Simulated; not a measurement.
# ZrB5O, r2SCAN: a self-consistent calculation at fixed positions

Program: an electronic-structure code (development build), plane waves with its own PAW datasets. The cell is a crystal's, with a point defect. It was generated, and needn't be a real material.

## Input

Lengths are in Å, energies in eV and positions fractional. Keys for the starting density, mixing and convergence are left out.

```yaml
crystal:
  lattice:
    - [3.884658, -0.013818, 0.00793]
    - [-0.013818, 3.886773, -0.041202]
    - [0.00793, -0.041202, 3.864515]
  atoms:
    - { symbol: Zr, position: [0.482415, 0.539125, 0.422917] }
    - { symbol: B, position: [0.267836, 0.021895, 0.98022] }
    - { symbol: B, position: [0.014109, 0.303592, 0.033754] }
    - { symbol: B, position: [0.721387, 0.95841, 0.917955] }
    - { symbol: B, position: [0.036481, 0.713875, 0.986712] }
    - { symbol: O, position: [0.959065, 0.988073, 0.276818] }
    - { symbol: B, position: [0.011046, 0.00011, 0.716789] }
kpoints:
  mp_grid: { grid: [5, 5, 5], shift: [0.5, 0.0, 0.0] }
magnetization:
  spin_polarized: false
scf:
  occupations: { method: fermi_dirac }
  lower_state_search: "off"
hamiltonian:
  pseudopotentials: { kind: paw }
  xc: r2scan
total_charge: -1
basis:
  ecutwfc: 500
```

## Result

- Free energy: -5521.9774 eV per cell, -788.8539 eV per atom (its zero depends on the PAW datasets)
- Energy extrapolated to zero smearing: -5521.9396 eV per cell
- Valence electrons: 34
- k-points at the start of the run: 63
- Spin: not polarised

Electrons near each atom are the smooth valence density's integral over a sphere (radii in Å: Zr 1.40, B 1.15, O 0.95). The spheres may overlap, only waves up to 11 Å⁻¹ are summed, and the values aren't ionic charges.

| Atom | Electrons |
|---|---|
| Zr 1 | 10.29 |
| B 2 | 4.64 |
| B 3 | 4.31 |
| B 4 | 4.27 |
| B 5 | 4.69 |
| O 6 | 6.09 |
| B 7 | 4.67 |

Long-wave Fourier components of the smooth valence density, as its integral over the cell times exp(-iG·r), in electrons:

| h k l | d, Å | Re | Im |
|---|---|---|---|
| 0 1 0 | 3.886 | 2.09 | 2.57 |
| 1 0 0 | 3.885 | 2.27 | -0.48 |
| 0 0 1 | 3.864 | -0.41 | -5.39 |
| 0 1 -1 | 2.769 | 4.97 | -1.81 |
| 1 -1 0 | 2.757 | 9.51 | 2.63 |
| 1 0 1 | 2.745 | 6.23 | -0.56 |
| 1 1 0 | 2.738 | 8.84 | 0.57 |
| 1 0 -1 | 2.734 | 5.61 | -0.01 |
| 0 1 1 | 2.711 | 5.56 | -0.34 |
| 1 -1 1 | 2.264 | -3.17 | -5.71 |
| 1 1 -1 | 2.247 | -5.34 | 4.46 |
| 1 -1 -1 | 2.225 | -5.51 | 2.68 |
| 1 1 1 | 2.221 | -4.42 | -4.05 |
| 0 2 0 | 1.943 | 6.33 | -0.75 |

This state isn't known to be the ground state.
